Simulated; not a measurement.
# Os2Br8, a composed functional: a self-consistent calculation at fixed positions

Program: an electronic-structure code (development build), plane waves with its own PAW datasets. The cell is a known structure type with other elements put in, at an estimated volume. It was generated, and needn't be a real material.

## Input

Lengths are in Å, energies in eV and positions fractional. Keys for the starting density, mixing and convergence are left out.

```yaml
crystal:
  lattice:
    - [0.0, 7.201672, 0.0]
    - [4.136512, -3.600836, 4.690557]
    - [4.498856, 3.600836, -4.690557]
  atoms:
    - { symbol: Os, position: [0.2168, 0.0, 0.0] }
    - { symbol: Os, position: [0.7832, 0.0, 0.0] }
    - { symbol: Br, position: [0.2175, 0.2574, 0.8224] }
    - { symbol: Br, position: [0.7825, 0.7426, 0.1776] }
    - { symbol: Br, position: [0.29182, 0.74746, 0.69362] }
    - { symbol: Br, position: [0.23798, 0.25254, 0.30638] }
    - { symbol: Br, position: [0.70818, 0.25254, 0.30638] }
    - { symbol: Br, position: [0.76202, 0.74746, 0.69362] }
    - { symbol: Br, position: [0.6951, 0.2212, 0.831] }
    - { symbol: Br, position: [0.3049, 0.7788, 0.169] }
kpoints:
  mp_grid: { grid: [3, 3, 3], shift: [0.0, 0.0, 0.0] }
magnetization:
  spin_polarized: false
scf:
  occupations: { method: cold, width: 0.2217 }
  lower_state_search: "off"
hamiltonian:
  pseudopotentials: { kind: paw }
  xc: { exchange: { pbe: 0.53, rpbe: 0.47 }, correlation: lyp }
basis:
  ecutwfc: 420
```

## Result

- Free energy: -45042.3556 eV per cell, -4504.2356 eV per atom (its zero depends on the PAW datasets)
- Energy extrapolated to zero smearing: -45042.3503 eV per cell
- Valence electrons: 88
- k-points at the start of the run: 10
- Spin: not polarised

Electrons near each atom are the smooth valence density's integral over a sphere (radii in Å: Os 1.40, Br 1.40). The spheres may overlap, only waves up to 11 Å⁻¹ are summed, and the values aren't ionic charges.

| Atom | Electrons |
|---|---|
| Os 1 | 14.55 |
| Os 2 | 14.55 |
| Br 3 | 6.04 |
| Br 4 | 6.04 |
| Br 5 | 6.06 |
| Br 6 | 6.06 |
| Br 7 | 6.06 |
| Br 8 | 6.06 |
| Br 9 | 5.98 |
| Br 10 | 5.98 |

Long-wave Fourier components of the smooth valence density, as its integral over the cell times exp(-iG·r), in electrons:

| h k l | d, Å | Re | Im |
|---|---|---|---|
| 0 0 1 | 6.477 | 30.3 | 0.00 |
| 0 1 0 | 6.232 | 28.6 | 0.00 |
| 1 0 0 | 5.713 | 2.10 | 0.00 |
| 1 -1 1 | 5.713 | 2.10 | 0.00 |
| 1 0 1 | 5.529 | 5.54 | 0.00 |
| 1 -1 0 | 5.529 | 5.54 | 0.00 |
| 0 1 -1 | 4.691 | 26.7 | 0.00 |
| 0 1 1 | 4.314 | 22.5 | 0.00 |
| 1 0 -1 | 3.621 | 4.13 | 0.00 |
| 1 -1 2 | 3.621 | 4.13 | 0.00 |
| 2 -1 1 | 3.601 | -18.9 | 0.00 |
| 1 1 0 | 3.534 | 3.24 | 0.00 |
| 1 -2 1 | 3.534 | 3.24 | 0.00 |
| 1 0 2 | 3.482 | 5.58 | 0.00 |

This state isn't known to be the ground state.
